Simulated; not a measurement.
# Ag2Li4Pb2, a composed functional: a self-consistent calculation at fixed positions

Program: an electronic-structure code (development build), plane waves with its own PAW datasets. The cell is strained, with displaced atoms. It was generated, and needn't be a real material.

## Input

Lengths are in Å, energies in eV and positions fractional. Keys for the starting density, mixing and convergence are left out.

```yaml
crystal:
  lattice:
    - [-3.368078, 6.764337, 3.376792]
    - [3.429424, 0.014155, 3.409829]
    - [3.423902, 3.400243, 0.019677]
  atoms:
    - { symbol: Ag, position: [0.373927, 0.12124, 0.755393] }
    - { symbol: Ag, position: [0.880544, 0.611616, 0.766044] }
    - { symbol: Li, position: [0.124684, 0.372809, 0.265054] }
    - { symbol: Li, position: [0.60927, 0.863443, 0.259334] }
    - { symbol: Pb, position: [0.993511, 0.986438, 0.990919] }
    - { symbol: Pb, position: [0.500163, 0.483178, 0.999025] }
    - { symbol: Li, position: [0.242986, 0.742782, 0.506688] }
    - { symbol: Li, position: [0.758958, 0.236587, 0.49347] }
kpoints:
  mp_grid: { grid: [3, 5, 5], shift: [0.0, 0.0, 0.5] }
magnetization:
  spin_polarized: false
scf:
  occupations: { method: fermi_dirac }
  lower_state_search: "off"
hamiltonian:
  pseudopotentials: { kind: paw }
  xc: { exchange: r2scan, correlation: pbesol }
basis:
  ecutwfc: 500
```

## Result

- Free energy: -39920.1191 eV per cell, -4990.0149 eV per atom (its zero depends on the PAW datasets)
- Energy extrapolated to zero smearing: -39920.0780 eV per cell
- Valence electrons: 78
- k-points at the start of the run: 38
- Spin: not polarised

Electrons near each atom are the smooth valence density's integral over a sphere (radii in Å: Ag 1.40, Li 1.40, Pb 1.40). The spheres may overlap, only waves up to 11 Å⁻¹ are summed, and the values aren't ionic charges.

| Atom | Electrons |
|---|---|
| Ag 1 | 18.06 |
| Ag 2 | 18.08 |
| Li 3 | 2.59 |
| Li 4 | 2.59 |
| Pb 5 | 12.12 |
| Pb 6 | 12.11 |
| Li 7 | 2.52 |
| Li 8 | 2.51 |

Long-wave Fourier components of the smooth valence density, as the integral over the cell of the density times exp(-iG·r), in electrons:

| h k l | d, Å | Re | Im |
|---|---|---|---|
| 1 0 0 | 7.800 | 0.60 | -0.20 |
| 0 1 1 | 4.130 | -0.21 | 0.49 |
| 0 1 0 | 4.100 | -0.60 | -0.79 |
| 1 0 1 | 4.092 | 0.97 | 2.18 |
| 1 1 1 | 3.947 | 13.8 | -23.0 |
| 1 -1 0 | 3.925 | 12.7 | -26.5 |
| 0 0 1 | 3.917 | 16.5 | 26.0 |
| 2 0 0 | 3.900 | 16.0 | 26.2 |
| 1 -1 -1 | 3.411 | -10.7 | -2.42 |
| 1 1 0 | 3.392 | -10.6 | 0.71 |
| 2 0 1 | 3.388 | -10.4 | 3.67 |
| 2 1 1 | 3.122 | -0.74 | -0.28 |
| 2 -1 0 | 3.113 | -1.64 | -0.54 |
| 1 0 -1 | 3.108 | -0.05 | 0.11 |

This state isn't known to be the ground state.
